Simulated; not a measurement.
# W2Te2, r2SCAN: a self-consistent calculation at fixed positions

Program: an electronic-structure code (development build), plane waves with its own PAW datasets. The cell is a known structure type with other elements put in, at an estimated volume. It was generated, and needn't be a real material.

## Input

Lengths are in Å, energies in eV and positions fractional. Keys for the starting density, mixing and convergence are left out.

```yaml
crystal:
  lattice:
    - [4.25933718, 0.0, 0.0]
    - [0.0, 4.25933718, 0.0]
    - [0.0, 0.0, 5.38271409]
  atoms:
    - { symbol: W, position: [0.0, 0.0, 0.0] }
    - { symbol: W, position: [0.5, 0.5, 0.0] }
    - { symbol: Te, position: [0.5, 0.0, 0.2385] }
    - { symbol: Te, position: [0.0, 0.5, 0.7615] }
kpoints:
  mp_grid: { grid: [4, 4, 4], shift: [0.0, 0.0, 0.5] }
magnetization:
  spin_polarized: false
scf:
  occupations: { method: cold, width: 0.0417 }
  lower_state_search: "off"
hamiltonian:
  pseudopotentials: { kind: paw }
  xc: r2scan
basis:
  ecutwfc: 500
```

## Result

- Free energy: -34778.5186 eV per cell, -8694.6297 eV per atom (its zero depends on the PAW datasets)
- Energy extrapolated to zero smearing: -34778.5172 eV per cell
- Valence electrons: 60
- k-points at the start of the run: 12
- Spin: not polarised

Electrons near each atom are the smooth valence density's integral over a sphere (radii in Å: W 1.40, Te 1.40). The spheres may overlap, only waves up to 11 Å⁻¹ are summed, and the values aren't ionic charges.

| Atom | Electrons |
|---|---|
| W 1 | 12.93 |
| W 2 | 12.93 |
| Te 3 | 14.73 |
| Te 4 | 14.73 |

Long-wave Fourier components of the smooth valence density, as its integral over the cell times exp(-iG·r), in electrons:

| h k l | d, Å | Re | Im |
|---|---|---|---|
| 0 0 1 | 5.383 | 24.5 | 0.00 |
| 0 1 1 | 3.340 | 0.00 | -20.4 |
| 0 1 -1 | 3.340 | 0.00 | 20.4 |
| 1 0 1 | 3.340 | 0.00 | 20.4 |
| 1 0 -1 | 3.340 | 0.00 | -20.4 |
| 1 1 0 | 3.012 | -3.99 | 0.00 |
| 1 -1 0 | 3.012 | -3.99 | 0.00 |
| 0 0 2 | 2.691 | -3.73 | 0.00 |
| 1 1 1 | 2.628 | 11.3 | 0.00 |
| 1 1 -1 | 2.628 | 11.3 | 0.00 |
| 1 -1 1 | 2.628 | 11.3 | 0.00 |
| 1 -1 -1 | 2.628 | 11.3 | 0.00 |
| 0 1 2 | 2.275 | 0.00 | -2.21 |
| 0 1 -2 | 2.275 | 0.00 | 2.21 |

This state isn't known to be the ground state.
